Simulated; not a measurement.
# Co2Ag2F10Ni, LDA: a self-consistent calculation at fixed positions

Program: an electronic-structure code (development build), plane waves with its own PAW datasets. The cell is a crystal's, with a point defect. It was generated, and needn't be a real material.

## Input

Lengths are in Å, energies in eV and positions fractional. Keys for the starting density, mixing and convergence are left out.

```yaml
crystal:
  lattice:
    - [3.773768, 3.949145, 0.001385]
    - [3.754306, -3.930586, 0.033977]
    - [3.37994, 0.037333, -6.92817]
  atoms:
    - { symbol: Co, position: [0.000956, 0.015433, 0.99222] }
    - { symbol: Co, position: [0.982331, 0.975967, 0.501924] }
    - { symbol: Ag, position: [0.488478, 0.509911, 0.997459] }
    - { symbol: Ag, position: [0.506961, 0.506104, 0.503893] }
    - { symbol: F, position: [0.937744, 0.043159, 0.750141] }
    - { symbol: F, position: [0.035612, 0.961752, 0.254453] }
    - { symbol: F, position: [0.313289, 0.296496, 0.370186] }
    - { symbol: F, position: [0.702551, 0.67023, 0.138754] }
    - { symbol: F, position: [0.70156, 0.705266, 0.621603] }
    - { symbol: F, position: [0.280862, 0.298971, 0.87251] }
    - { symbol: F, position: [0.20507, 0.740721, 0.550007] }
    - { symbol: F, position: [0.245077, 0.81029, 0.943839] }
    - { symbol: F, position: [0.775576, 0.270878, 0.459225] }
    - { symbol: F, position: [0.736331, 0.225472, 0.052138] }
    - { symbol: Ni, position: [0.415105, 0.92713, 0.164389] }
kpoints:
  mp_grid: { grid: [4, 4, 3], shift: [0.5, 0.0, 0.5] }
magnetization:
  spin_polarized: false
scf:
  occupations: { method: fermi_dirac, width: 0.0364 }
  lower_state_search: "off"
hamiltonian:
  pseudopotentials: { kind: paw }
  xc: lda
basis:
  ecutwfc: 420
```

## Result

- Free energy: -38741.3870 eV per cell, -2582.7591 eV per atom (its zero depends on the PAW datasets)
- Energy extrapolated to zero smearing: -38741.3146 eV per cell
- Valence electrons: 160
- k-points at the start of the run: 24
- Spin: not polarised

Electrons near each atom are the smooth valence density's integral over a sphere (radii in Å: Co 1.39, Ag 1.40, F 0.96, Ni 1.38). The spheres may overlap, only waves up to 11 Å⁻¹ are summed, and the values aren't ionic charges.

| Atom | Electrons |
|---|---|
| Co 1 | 17.22 |
| Co 2 | 17.18 |
| Ag 3 | 17.98 |
| Ag 4 | 18.05 |
| F 5 | 6.62 |
| F 6 | 6.69 |
| F 7 | 6.59 |
| F 8 | 6.63 |
| F 9 | 6.66 |
| F 10 | 6.63 |
| F 11 | 6.66 |
| F 12 | 6.67 |
| F 13 | 6.65 |
| F 14 | 6.66 |
| Ni 15 | 17.13 |

Long-wave Fourier components of the smooth valence density, as its integral over the cell times exp(-iG·r), in electrons:

| h k l | d, Å | Re | Im |
|---|---|---|---|
| 0 0 1 | 6.944 | 7.66 | -12.7 |
| 1 0 0 | 5.142 | -9.17 | -5.82 |
| 0 1 0 | 5.138 | 17.4 | 8.36 |
| 1 0 1 | 5.012 | -11.5 | 4.59 |
| 0 1 1 | 4.970 | 12.2 | -11.1 |
| 1 -1 0 | 3.940 | 52.3 | -1.71 |
| 1 1 1 | 3.757 | -14.8 | -3.66 |
| 0 1 -1 | 3.609 | 8.47 | 8.50 |
| 1 0 -1 | 3.596 | -6.22 | -20.1 |
| 0 0 2 | 3.472 | 52.8 | -11.7 |
| 1 0 2 | 3.465 | 12.9 | 16.2 |
| 1 -1 1 | 3.439 | -15.1 | 14.7 |
| 0 1 2 | 3.439 | 9.94 | -9.74 |
| 1 -1 -1 | 3.414 | 0.25 | -9.81 |

This state isn't known to be the ground state.
